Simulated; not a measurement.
# GaNbFe2, PBE: a self-consistent calculation at fixed positions

Program: an electronic-structure code (development build), plane waves with its own PAW datasets. The cell is a known structure type with other elements put in, at an estimated volume. It was generated, and needn't be a real material.

## Input

Lengths are in Å, energies in eV and positions fractional. Keys for the starting density, mixing and convergence are left out.

```yaml
crystal:
  lattice:
    - [0.0, 2.996678, 2.996678]
    - [2.996678, 0.0, 2.996678]
    - [2.996678, 2.996678, 0.0]
  atoms:
    - { symbol: Ga, position: [0.0, 0.0, 0.0] }
    - { symbol: Nb, position: [0.5, 0.5, 0.5] }
    - { symbol: Fe, position: [0.25, 0.25, 0.25] }
    - { symbol: Fe, position: [0.75, 0.75, 0.75] }
kpoints:
  mp_grid: { grid: [5, 5, 5], shift: [0.0, 0.0, 0.0] }
magnetization:
  spin_polarized: false
scf:
  occupations: { method: gaussian, width: 0.1921 }
  lower_state_search: "off"
hamiltonian:
  pseudopotentials: { kind: paw }
  xc: pbe
basis:
  ecutwfc: 420
```

## Result

- Free energy: -17297.3249 eV per cell, -4324.3312 eV per atom (its zero depends on the PAW datasets)
- Energy extrapolated to zero smearing: -17297.3196 eV per cell
- Valence electrons: 58
- k-points at the start of the run: 10
- Spin: not polarised

Electrons near each atom are the smooth valence density's integral over a sphere (radii in Å: Ga 1.40, Nb 1.40, Fe 1.40). The spheres may overlap, only waves up to 11 Å⁻¹ are summed, and the values aren't ionic charges.

| Atom | Electrons |
|---|---|
| Ga 1 | 12.48 |
| Nb 2 | 11.53 |
| Fe 3 | 16.04 |
| Fe 4 | 16.04 |

Long-wave Fourier components of the smooth valence density, as the integral over the cell of the density times exp(-iG·r), in electrons:

| h k l | d, Å | Re | Im |
|---|---|---|---|
| 0 0 1 | 3.460 | 1.96 | 0.00 |
| 0 1 0 | 3.460 | 1.96 | 0.00 |
| 1 0 0 | 3.460 | 1.96 | 0.00 |
| 1 1 1 | 3.460 | 1.96 | 0.00 |
| 0 1 1 | 2.997 | -7.11 | 0.00 |
| 1 0 1 | 2.997 | -7.11 | 0.00 |
| 1 1 0 | 2.997 | -7.11 | 0.00 |
| 0 1 -1 | 2.119 | 29.0 | 0.00 |
| 1 0 -1 | 2.119 | 29.0 | 0.00 |
| 1 1 2 | 2.119 | 29.0 | 0.00 |
| 1 -1 0 | 2.119 | 29.0 | 0.00 |
| 1 2 1 | 2.119 | 29.0 | 0.00 |
| 2 1 1 | 2.119 | 29.0 | 0.00 |
| 0 1 2 | 1.807 | 3.40 | 0.00 |

This state isn't known to be the ground state. Spin polarisation was switched off, and a magnetic state may lie much lower.
